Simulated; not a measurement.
# Tl6ErLu, PBE: a self-consistent calculation at fixed positions

Program: an electronic-structure code (development build), plane waves with its own PAW datasets. The cell is a crystal's, with a point defect. It was generated, and needn't be a real material.

## Input

Lengths are in Å, energies in eV and positions fractional. Keys for the starting density, mixing and convergence are left out.

```yaml
crystal:
  lattice:
    - [4.491647, -0.073434, -4.589078]
    - [-0.025447, 4.485045, 0.047987]
    - [4.557633, 0.02254, 4.655064]
  atoms:
    - { symbol: Tl, position: [0.228849, 0.503463, 0.754829] }
    - { symbol: Tl, position: [0.803956, 0.441925, 0.248579] }
    - { symbol: Tl, position: [0.901812, 0.053804, 0.472218] }
    - { symbol: Tl, position: [0.469844, 0.004699, 0.997484] }
    - { symbol: Tl, position: [0.249507, 0.497188, 0.251999] }
    - { symbol: Tl, position: [0.756783, 0.465591, 0.741861] }
    - { symbol: Er, position: [0.999972, 0.999021, 0.983186] }
    - { symbol: Lu, position: [0.487558, 0.024281, 0.490173] }
kpoints:
  mp_grid: { grid: [3, 4, 3], shift: [0.0, 0.0, 0.5] }
magnetization:
  spin_polarized: false
scf:
  occupations: { method: fermi_dirac }
  lower_state_search: "off"
hamiltonian:
  pseudopotentials: { kind: paw }
  xc: pbe
basis:
  ecutwfc: 420
```

## Result

- Free energy: -95480.7144 eV per cell, -11935.0893 eV per atom (its zero depends on the PAW datasets)
- Energy extrapolated to zero smearing: -95480.4188 eV per cell
- Valence electrons: 125
- k-points at the start of the run: 19
- Spin: not polarised

Electrons near each atom are the smooth valence density's integral over a sphere (radii in Å: Tl 1.40, Er 1.40, Lu 1.40). The spheres may overlap, only waves up to 11 Å⁻¹ are summed, and the values aren't ionic charges.

| Atom | Electrons |
|---|---|
| Tl 1 | 11.42 |
| Tl 2 | 11.67 |
| Tl 3 | 11.74 |
| Tl 4 | 11.41 |
| Tl 5 | 11.45 |
| Tl 6 | 11.48 |
| Er 7 | 20.13 |
| Lu 8 | 22.93 |

Long-wave Fourier components of the smooth valence density, as its integral over the cell times exp(-iG·r), in electrons:

| h k l | d, Å | Re | Im |
|---|---|---|---|
| 0 0 1 | 6.513 | -3.04 | -1.08 |
| 1 0 0 | 6.419 | 0.98 | 1.99 |
| 1 0 -1 | 4.621 | 21.1 | -6.42 |
| 1 0 1 | 4.524 | 21.5 | -6.10 |
| 0 1 0 | 4.484 | 19.3 | -11.9 |
| 1 -1 0 | 3.716 | -14.3 | 2.74 |
| 0 1 1 | 3.705 | -3.94 | 4.54 |
| 0 1 -1 | 3.682 | 0.44 | 6.56 |
| 1 1 0 | 3.637 | -2.31 | 2.59 |
| 0 0 2 | 3.257 | 17.3 | 7.96 |
| 1 -1 -1 | 3.253 | 18.5 | -6.68 |
| 2 0 0 | 3.209 | 14.3 | 15.7 |
| 1 -1 1 | 3.203 | 23.3 | 0.32 |
| 1 1 -1 | 3.184 | 17.9 | -5.79 |

This state isn't known to be the ground state.
